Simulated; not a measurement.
# Bi4La2Au2, LDA: a self-consistent calculation at fixed positions

Program: an electronic-structure code (development build), plane waves with its own PAW datasets. The cell is a known structure type with other elements put in, at an estimated volume, with no exact symmetry. It was generated, and needn't be a real material.

## Input

Lengths are in Å, energies in eV and positions fractional. Keys for the starting density, mixing and convergence are left out.

```yaml
crystal:
  lattice:
    - [4.67590132, -0.0190371, -0.02149123]
    - [-0.0190371, 4.63141251, 0.05736136]
    - [-0.04618875, 0.12328493, 9.69176835]
  atoms:
    - { symbol: Bi, position: [0.259826, 0.249811, 0.831621] }
    - { symbol: Bi, position: [0.769027, 0.761842, 0.176867] }
    - { symbol: La, position: [0.752206, 0.756406, 0.763041] }
    - { symbol: La, position: [0.240936, 0.255992, 0.232471] }
    - { symbol: Bi, position: [0.743277, 0.249679, 0.481443] }
    - { symbol: Bi, position: [0.25242, 0.750365, 0.502678] }
    - { symbol: Au, position: [0.728378, 0.24993, 0.015029] }
    - { symbol: Au, position: [0.223259, 0.773386, 0.994331] }
kpoints:
  mp_grid: { grid: [4, 4, 2], shift: [0.5, 0.5, 0.5] }
magnetization:
  spin_polarized: false
scf:
  occupations: { method: cold, width: 0.0576 }
  lower_state_search: "off"
hamiltonian:
  pseudopotentials: { kind: paw }
  xc: lda
basis:
  ecutwfc: 420
```

## Result

- Free energy: -86230.7236 eV per cell, -10778.8404 eV per atom (its zero depends on the PAW datasets)
- Energy extrapolated to zero smearing: -86230.7218 eV per cell
- Valence electrons: 120
- k-points at the start of the run: 16
- Spin: not polarised

Electrons near each atom are the smooth valence density's integral over a sphere (radii in Å: Bi 1.40, La 1.40, Au 1.40). The spheres may overlap, only waves up to 11 Å⁻¹ are summed, and the values aren't ionic charges.

| Atom | Electrons |
|---|---|
| Bi 1 | 13.02 |
| Bi 2 | 13.02 |
| La 3 | 8.22 |
| La 4 | 8.28 |
| Bi 5 | 12.91 |
| Bi 6 | 12.90 |
| Au 7 | 17.98 |
| Au 8 | 17.99 |

Long-wave Fourier components of the smooth valence density, as its integral over the cell times exp(-iG·r), in electrons:

| h k l | d, Å | Re | Im |
|---|---|---|---|
| 0 0 1 | 9.689 | 23.1 | -2.78 |
| 0 0 2 | 4.845 | 26.6 | 0.71 |
| 1 0 0 | 4.676 | 0.98 | -0.02 |
| 0 1 0 | 4.630 | 3.16 | -0.23 |
| 1 0 -1 | 4.226 | -8.01 | 1.04 |
| 0 1 1 | 4.219 | 5.27 | -0.99 |
| 1 0 1 | 4.196 | 10.8 | -2.24 |
| 0 1 -1 | 4.138 | -0.44 | -0.72 |
| 0 1 2 | 3.390 | 13.3 | -0.82 |
| 1 0 -2 | 3.380 | -14.5 | -0.22 |
| 1 0 2 | 3.349 | 12.9 | -2.09 |
| 0 1 -2 | 3.306 | -10.1 | -0.18 |
| 1 -1 0 | 3.303 | -15.5 | -6.27 |
| 1 1 0 | 3.277 | 16.2 | 4.57 |

This state isn't known to be the ground state.
